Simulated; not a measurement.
# Cs2Sm2Mn2Se6, PBE: a self-consistent calculation at fixed positions

Program: an electronic-structure code (development build), plane waves with its own PAW datasets. The cell is a slab in vacuum. It was generated, and needn't be a real material.

## Input

Lengths are in Å, energies in eV and positions fractional. Keys for the starting density, mixing and convergence are left out.

```yaml
crystal:
  lattice:
    - [7.681026, 0.0, 0.0]
    - [-0.026402, 11.295864, 0.0]
    - [0.0, 0.0, 12.043148]
  atoms:
    - { symbol: Cs, position: [0.603186, 0.781577, 0.193728] }
    - { symbol: Cs, position: [0.513852, 0.256146, 0.045651] }
    - { symbol: Sm, position: [0.13616, 0.020926, 0.287372] }
    - { symbol: Sm, position: [0.122188, 0.524449, 0.270273] }
    - { symbol: Mn, position: [0.10837, 0.784961, 0.118194] }
    - { symbol: Mn, position: [0.946788, 0.250867, 0.142279] }
    - { symbol: Se, position: [0.250642, 0.937663, 0.072726] }
    - { symbol: Se, position: [0.851235, 0.454015, 0.1377] }
    - { symbol: Se, position: [0.85624, 0.07859, 0.162247] }
    - { symbol: Se, position: [0.28558, 0.556762, 0.089255] }
    - { symbol: Se, position: [0.008467, 0.770062, 0.304202] }
    - { symbol: Se, position: [0.214801, 0.272742, 0.253485] }
kpoints:
  mp_grid: { grid: [3, 2, 1], shift: [0.5, 0.5, 0.0] }
magnetization:
  spin_polarized: false
scf:
  occupations: { method: fermi_dirac }
  lower_state_search: "off"
hamiltonian:
  pseudopotentials: { kind: paw }
  xc: pbe
basis:
  ecutwfc: 420
```

## Result

- Free energy: -68438.7900 eV per cell, -5703.2325 eV per atom (its zero depends on the PAW datasets)
- Energy extrapolated to zero smearing: -68437.7466 eV per cell
- Valence electrons: 176
- k-points at the start of the run: 3
- Spin: not polarised

Electrons near each atom are the smooth valence density's integral over a sphere (radii in Å: Cs 1.40, Sm 1.40, Mn 1.40, Se 1.40). The spheres may overlap, only waves up to 11 Å⁻¹ are summed, and the values aren't ionic charges.

| Atom | Electrons |
|---|---|
| Cs 1 | 6.69 |
| Cs 2 | 6.69 |
| Sm 3 | 13.73 |
| Sm 4 | 13.81 |
| Mn 5 | 14.49 |
| Mn 6 | 14.65 |
| Se 7 | 15.19 |
| Se 8 | 15.01 |
| Se 9 | 15.30 |
| Se 10 | 14.99 |
| Se 11 | 15.08 |
| Se 12 | 15.04 |

Long-wave Fourier components of the smooth valence density, as its integral over the cell times exp(-iG·r), in electrons:

| h k l | d, Å | Re | Im |
|---|---|---|---|
| 0 0 1 | 12.043 | 65.6 | -132 |
| 0 1 0 | 11.296 | 2.57 | -0.53 |
| 0 1 1 | 8.239 | -3.15 | -6.29 |
| 0 1 -1 | 8.239 | 0.00 | -3.08 |
| 1 0 0 | 7.681 | 63.9 | -40.9 |
| 1 0 1 | 6.476 | -20.9 | -67.5 |
| 1 0 -1 | 6.476 | 34.7 | 48.9 |
| 1 -1 0 | 6.359 | -10.9 | -3.90 |
| 1 1 0 | 6.345 | 20.3 | 1.33 |
| 0 0 2 | 6.022 | -45.6 | -67.3 |
| 0 2 0 | 5.648 | 0.35 | 5.74 |
| 1 -1 1 | 5.623 | -17.6 | 4.55 |
| 1 -1 -1 | 5.623 | -23.7 | 1.15 |
| 1 1 1 | 5.613 | 24.2 | -16.0 |

This state isn't known to be the ground state.
